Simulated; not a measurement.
# Cu2FeSnS4, PBE: a self-consistent calculation at fixed positions

Program: an electronic-structure code (development build), plane waves with its own PAW datasets. The cell is disordered. It was generated, and needn't be a real material.

## Input

Lengths are in Å, energies in eV and positions fractional. Keys for the starting density, mixing and convergence are left out.

```yaml
crystal:
  lattice:
    - [6.238799, -0.503518, 0.181439]
    - [0.667098, 5.636032, 0.240554]
    - [0.195702, -0.282812, 4.619409]
  atoms:
    - { symbol: Cu, position: [0.532415, 0.851094, 0.611581] }
    - { symbol: Cu, position: [0.404669, 0.3589, 0.639474] }
    - { symbol: Fe, position: [0.078339, 0.970784, 0.849082] }
    - { symbol: Sn, position: [0.79117, 0.563867, 0.005124] }
    - { symbol: S, position: [0.804149, 0.202293, 0.409341] }
    - { symbol: S, position: [0.428328, 0.09945, 0.1326] }
    - { symbol: S, position: [0.351593, 0.660045, 0.111468] }
    - { symbol: S, position: [0.038099, 0.588573, 0.481055] }
kpoints:
  mp_grid: { grid: [3, 3, 4], shift: [0.0, 0.5, 0.5] }
magnetization:
  spin_polarized: false
scf:
  occupations: { method: fermi_dirac }
  lower_state_search: "off"
hamiltonian:
  pseudopotentials: { kind: paw }
  xc: pbe
basis:
  ecutwfc: 420
```

## Result

- Free energy: -27357.5419 eV per cell, -3419.6927 eV per atom (its zero depends on the PAW datasets)
- Energy extrapolated to zero smearing: -27357.3470 eV per cell
- Valence electrons: 92
- k-points at the start of the run: 18
- Spin: not polarised

Electrons near each atom are the smooth valence density's integral over a sphere (radii in Å: Cu 1.40, Fe 1.40, Sn 1.40, S 1.32). The spheres may overlap, only waves up to 11 Å⁻¹ are summed, and the values aren't ionic charges.

| Atom | Electrons |
|---|---|
| Cu 1 | 18.07 |
| Cu 2 | 18.06 |
| Fe 3 | 14.94 |
| Sn 4 | 12.03 |
| S 5 | 5.04 |
| S 6 | 5.05 |
| S 7 | 5.09 |
| S 8 | 5.12 |

Long-wave Fourier components of the smooth valence density, as the integral over the cell of the density times exp(-iG·r), in electrons:

| h k l | d, Å | Re | Im |
|---|---|---|---|
| 1 0 0 | 6.239 | -16.9 | -4.34 |
| 0 1 0 | 5.676 | 1.46 | 6.82 |
| 0 0 1 | 4.618 | -6.64 | 25.8 |
| 1 1 0 | 4.284 | -3.24 | -3.65 |
| 1 -1 0 | 4.118 | 10.6 | -6.78 |
| 1 0 1 | 3.856 | 29.9 | -4.60 |
| 0 1 -1 | 3.611 | 2.07 | -2.62 |
| 1 0 -1 | 3.583 | 12.3 | 12.4 |
| 0 1 1 | 3.554 | -1.46 | 12.3 |
| 1 1 1 | 3.205 | 6.88 | -10.4 |
| 1 -1 1 | 3.173 | 5.93 | -3.06 |
| 2 0 0 | 3.119 | 19.3 | 7.50 |
| 1 1 -1 | 3.079 | 10.7 | -14.0 |
| 1 -1 -1 | 2.982 | 3.87 | -36.4 |

This state isn't known to be the ground state. Spin polarisation was switched off, and a magnetic state may lie much lower.
